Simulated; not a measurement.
# Sc2Cd6CaSnB2O6, PBE: a self-consistent calculation at fixed positions

Program: an electronic-structure code (development build), plane waves with its own PAW datasets. The cell is a stack of two films. It was generated, and needn't be a real material.

## Input

Lengths are in Å, energies in eV and positions fractional. Keys for the starting density, mixing and convergence are left out.

```yaml
crystal:
  lattice:
    - [4.886686, -0.0448, -0.144774]
    - [0.057109, -6.316954, -0.02636]
    - [-0.299243, 0.04274, 10.134017]
  atoms:
    - { symbol: Sc, position: [0.018504, 0.662336, 0.180784] }
    - { symbol: Sc, position: [0.484608, 0.15014, 0.35578] }
    - { symbol: Cd, position: [0.046028, 0.408274, 0.470359] }
    - { symbol: Cd, position: [0.533162, 0.905477, 0.085717] }
    - { symbol: Cd, position: [0.015508, 0.14277, 0.178331] }
    - { symbol: Cd, position: [0.480472, 0.42229, 0.096586] }
    - { symbol: Cd, position: [0.01708, 0.909202, 0.469796] }
    - { symbol: Cd, position: [0.538933, 0.663466, 0.368515] }
    - { symbol: Ca, position: [0.101769, 0.774062, 0.708083] }
    - { symbol: Sn, position: [0.62141, 0.228614, 0.705086] }
    - { symbol: B, position: [0.659939, 0.638427, 0.912545] }
    - { symbol: B, position: [0.149944, 0.15553, 0.888084] }
    - { symbol: O, position: [0.748133, 0.532225, 0.789792] }
    - { symbol: O, position: [0.319792, 0.397263, 0.637514] }
    - { symbol: O, position: [0.352689, 0.629933, 0.90528] }
    - { symbol: O, position: [0.509428, 0.945573, 0.627743] }
    - { symbol: O, position: [0.980788, 0.105728, 0.80028] }
    - { symbol: O, position: [0.461998, 0.146988, 0.853402] }
kpoints:
  mp_grid: { grid: [4, 3, 2], shift: [0.5, 0.5, 0.0] }
magnetization:
  spin_polarized: false
scf:
  occupations: { method: fermi_dirac }
  lower_state_search: "off"
hamiltonian:
  pseudopotentials: { kind: paw }
  xc: pbe
basis:
  ecutwfc: 420
```

## Result

- Free energy: -65353.4568 eV per cell, -3630.7476 eV per atom (its zero depends on the PAW datasets)
- Energy extrapolated to zero smearing: -65353.3286 eV per cell
- Valence electrons: 208
- k-points at the start of the run: 12
- Spin: not polarised

Electrons near each atom are the smooth valence density's integral over a sphere (radii in Å: Sc 1.40, Cd 1.40, Ca 1.40, Sn 1.40, B 1.15, O 0.95). The spheres may overlap, only waves up to 11 Å⁻¹ are summed, and the values aren't ionic charges.

| Atom | Electrons |
|---|---|
| Sc 1 | 9.39 |
| Sc 2 | 9.40 |
| Cd 3 | 18.83 |
| Cd 4 | 18.74 |
| Cd 5 | 18.79 |
| Cd 6 | 18.76 |
| Cd 7 | 18.78 |
| Cd 8 | 18.75 |
| Ca 9 | 8.47 |
| Sn 10 | 13.08 |
| B 11 | 3.47 |
| B 12 | 4.30 |
| O 13 | 5.72 |
| O 14 | 5.68 |
| O 15 | 5.66 |
| O 16 | 5.56 |
| O 17 | 6.02 |
| O 18 | 5.83 |

Long-wave Fourier components of the smooth valence density, as its integral over the cell times exp(-iG·r), in electrons:

| h k l | d, Å | Re | Im |
|---|---|---|---|
| 0 0 1 | 10.120 | -9.96 | -24.0 |
| 0 1 0 | 6.316 | 3.45 | -4.64 |
| 0 1 -1 | 5.377 | -5.86 | -5.38 |
| 0 1 1 | 5.340 | 10.8 | -4.13 |
| 0 0 2 | 5.060 | 1.62 | -13.6 |
| 1 0 0 | 4.880 | -12.6 | -5.63 |
| 1 0 -1 | 4.500 | -28.6 | 4.33 |
| 1 0 1 | 4.297 | -32.3 | 3.30 |
| 0 1 -2 | 3.964 | 6.91 | 21.8 |
| 0 1 2 | 3.935 | -17.6 | 3.40 |
| 1 1 0 | 3.895 | 9.96 | -0.80 |
| 1 -1 0 | 3.829 | 13.4 | 8.66 |
| 1 1 -1 | 3.700 | 22.2 | -7.89 |
| 1 -1 -1 | 3.631 | -16.9 | 22.2 |

This state isn't known to be the ground state.
